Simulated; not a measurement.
# O7Zn2V2, r2SCAN: a self-consistent calculation at fixed positions

Program: an electronic-structure code (development build), plane waves with its own PAW datasets. The cell is strained, with displaced atoms. It was generated, and needn't be a real material.

## Input

Lengths are in Å, energies in eV and positions fractional. Keys for the starting density, mixing and convergence are left out.

```yaml
crystal:
  lattice:
    - [3.52385336, 4.2900474, -0.00025537]
    - [3.52358692, -4.28982854, 0.00033789]
    - [1.60398704, 0.00038575, -4.85830909]
  atoms:
    - { symbol: O, position: [0.39272449, 0.40045865, 0.8186268] }
    - { symbol: O, position: [0.59855394, 0.5921802, 0.19891818] }
    - { symbol: O, position: [0.3594824, 0.08918964, 0.30195921] }
    - { symbol: O, position: [0.94986617, 0.63347049, 0.71827556] }
    - { symbol: O, position: [0.6233299, 0.92122168, 0.69952624] }
    - { symbol: O, position: [0.05602088, 0.34842798, 0.30885892] }
    - { symbol: Zn, position: [0.32466985, 0.68893346, 0.50676761] }
    - { symbol: Zn, position: [0.67517683, 0.32280928, 0.50207964] }
    - { symbol: V, position: [0.21383566, 0.22180563, 0.11699725] }
    - { symbol: V, position: [0.81672293, 0.77328001, 0.8972543] }
    - { symbol: O, position: [0.99081318, 0.98073753, 0.99998492] }
kpoints:
  mp_grid: { grid: [4, 4, 4], shift: [0.0, 0.0, 0.5] }
magnetization:
  spin_polarized: false
scf:
  occupations: { method: fermi_dirac, width: 0.0309 }
  lower_state_search: "off"
hamiltonian:
  pseudopotentials: { kind: paw }
  xc: r2scan
basis:
  ecutwfc: 500
```

## Result

- Free energy: -16468.1623 eV per cell, -1497.1057 eV per atom (its zero depends on the PAW datasets)
- Energy extrapolated to zero smearing: -16468.1623 eV per cell
- Valence electrons: 92
- k-points at the start of the run: 32
- Spin: not polarised

Electrons near each atom are the smooth valence density's integral over a sphere (radii in Å: O 0.95, Zn 1.40, V 1.40). The spheres may overlap, only waves up to 11 Å⁻¹ are summed, and the values aren't ionic charges.

| Atom | Electrons |
|---|---|
| O 1 | 5.80 |
| O 2 | 5.74 |
| O 3 | 5.91 |
| O 4 | 6.02 |
| O 5 | 5.64 |
| O 6 | 5.91 |
| Zn 7 | 10.96 |
| Zn 8 | 11.00 |
| V 9 | 15.96 |
| V 10 | 15.84 |
| O 11 | 5.89 |

Long-wave Fourier components of the smooth valence density, as the integral over the cell of the density times exp(-iG·r), in electrons:

| h k l | d, Å | Re | Im |
|---|---|---|---|
| 1 0 0 | 5.277 | -2.99 | -1.10 |
| 0 1 0 | 5.277 | -5.84 | 0.12 |
| 0 0 1 | 4.858 | -1.06 | -0.06 |
| 1 -1 0 | 4.290 | 17.4 | -2.72 |
| 1 0 1 | 4.117 | -1.10 | 1.25 |
| 0 1 1 | 4.117 | -8.61 | 0.92 |
| 1 1 0 | 3.346 | -7.48 | 1.13 |
| 1 1 1 | 3.277 | -39.1 | 4.28 |
| 1 -1 1 | 3.216 | 34.0 | -4.87 |
| 1 -1 -1 | 3.216 | 32.4 | 0.69 |
| 0 1 -1 | 3.202 | 27.4 | 1.78 |
| 1 0 -1 | 3.201 | 27.5 | -0.40 |
| 2 0 0 | 2.638 | -8.85 | 2.51 |
| 0 2 0 | 2.638 | -15.3 | 1.00 |

This state isn't known to be the ground state.
